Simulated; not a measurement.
# O8Zn4Sr4, a composed functional: a self-consistent calculation at fixed positions

Program: an electronic-structure code (development build), plane waves with its own PAW datasets. The cell is strained, with displaced atoms. It was generated, and needn't be a real material.

## Input

Lengths are in Å, energies in eV and positions fractional. Keys for the starting density, mixing and convergence are left out.

```yaml
crystal:
  lattice:
    - [3.438909, 0.024855, -1.0e-05]
    - [0.04333, 5.978086, -0.007093]
    - [-3.5e-05, -0.013809, 11.584891]
  atoms:
    - { symbol: O, position: [0.247019, 0.262972, 0.465935] }
    - { symbol: O, position: [0.732844, 0.253504, 0.966075] }
    - { symbol: O, position: [0.748182, 0.744021, 0.551272] }
    - { symbol: O, position: [0.258727, 0.764648, 0.042892] }
    - { symbol: Zn, position: [0.254006, 0.793428, 0.627841] }
    - { symbol: Zn, position: [0.740973, 0.696305, 0.138014] }
    - { symbol: Zn, position: [0.75485, 0.198923, 0.366938] }
    - { symbol: Zn, position: [0.231629, 0.288268, 0.86473] }
    - { symbol: O, position: [0.261934, 0.075487, 0.74113] }
    - { symbol: O, position: [0.742445, 0.46135, 0.247851] }
    - { symbol: O, position: [0.756623, 0.941188, 0.248273] }
    - { symbol: O, position: [0.254449, 0.540302, 0.759978] }
    - { symbol: Sr, position: [0.245404, 0.202618, 0.124204] }
    - { symbol: Sr, position: [0.719694, 0.305683, 0.632331] }
    - { symbol: Sr, position: [0.763189, 0.811323, 0.869371] }
    - { symbol: Sr, position: [0.25241, 0.689781, 0.363534] }
kpoints:
  mp_grid: { grid: [5, 3, 2], shift: [0.0, 0.0, 0.5] }
magnetization:
  spin_polarized: false
scf:
  occupations: { method: fermi_dirac, width: 0.0278 }
  lower_state_search: "off"
hamiltonian:
  pseudopotentials: { kind: paw }
  xc: { exchange: { rpbe: 0.63, b88: 0.37 }, correlation: lyp }
basis:
  ecutwfc: 420
```

## Result

- Free energy: -32086.5026 eV per cell, -2005.4064 eV per atom (its zero depends on the PAW datasets)
- Energy extrapolated to zero smearing: -32086.5026 eV per cell
- Valence electrons: 136
- k-points at the start of the run: 15
- Spin: not polarised

Electrons near each atom are the smooth valence density's integral over a sphere (radii in Å: O 0.95, Zn 1.40, Sr 1.40). The spheres may overlap, only waves up to 11 Å⁻¹ are summed, and the values aren't ionic charges.

| Atom | Electrons |
|---|---|
| O 1 | 5.61 |
| O 2 | 5.63 |
| O 3 | 5.65 |
| O 4 | 5.61 |
| Zn 5 | 11.60 |
| Zn 6 | 11.83 |
| Zn 7 | 11.40 |
| Zn 8 | 11.79 |
| O 9 | 5.69 |
| O 10 | 5.71 |
| O 11 | 5.68 |
| O 12 | 5.68 |
| Sr 13 | 8.06 |
| Sr 14 | 8.11 |
| Sr 15 | 8.05 |
| Sr 16 | 8.07 |

Long-wave Fourier components of the smooth valence density, as the integral over the cell of the density times exp(-iG·r), in electrons:

| h k l | d, Å | Re | Im |
|---|---|---|---|
| 0 0 1 | 11.585 | 0.23 | 0.01 |
| 0 1 0 | 5.978 | -1.14 | -0.99 |
| 0 0 2 | 5.792 | -9.74 | -1.94 |
| 0 1 -1 | 5.317 | -3.15 | -1.15 |
| 0 1 1 | 5.307 | 1.78 | 0.14 |
| 0 1 -2 | 4.165 | -21.7 | -1.04 |
| 0 1 2 | 4.155 | 24.1 | -0.74 |
| 0 0 3 | 3.862 | -0.09 | 1.62 |
| 1 0 0 | 3.439 | -1.24 | -0.09 |
| 1 0 1 | 3.296 | 26.2 | -0.06 |
| 1 0 -1 | 3.296 | -24.9 | 0.38 |
| 0 1 -3 | 3.247 | 9.47 | -0.86 |
| 0 1 3 | 3.240 | 0.29 | -0.38 |
| 1 1 0 | 2.999 | -0.93 | -0.50 |

This state isn't known to be the ground state.
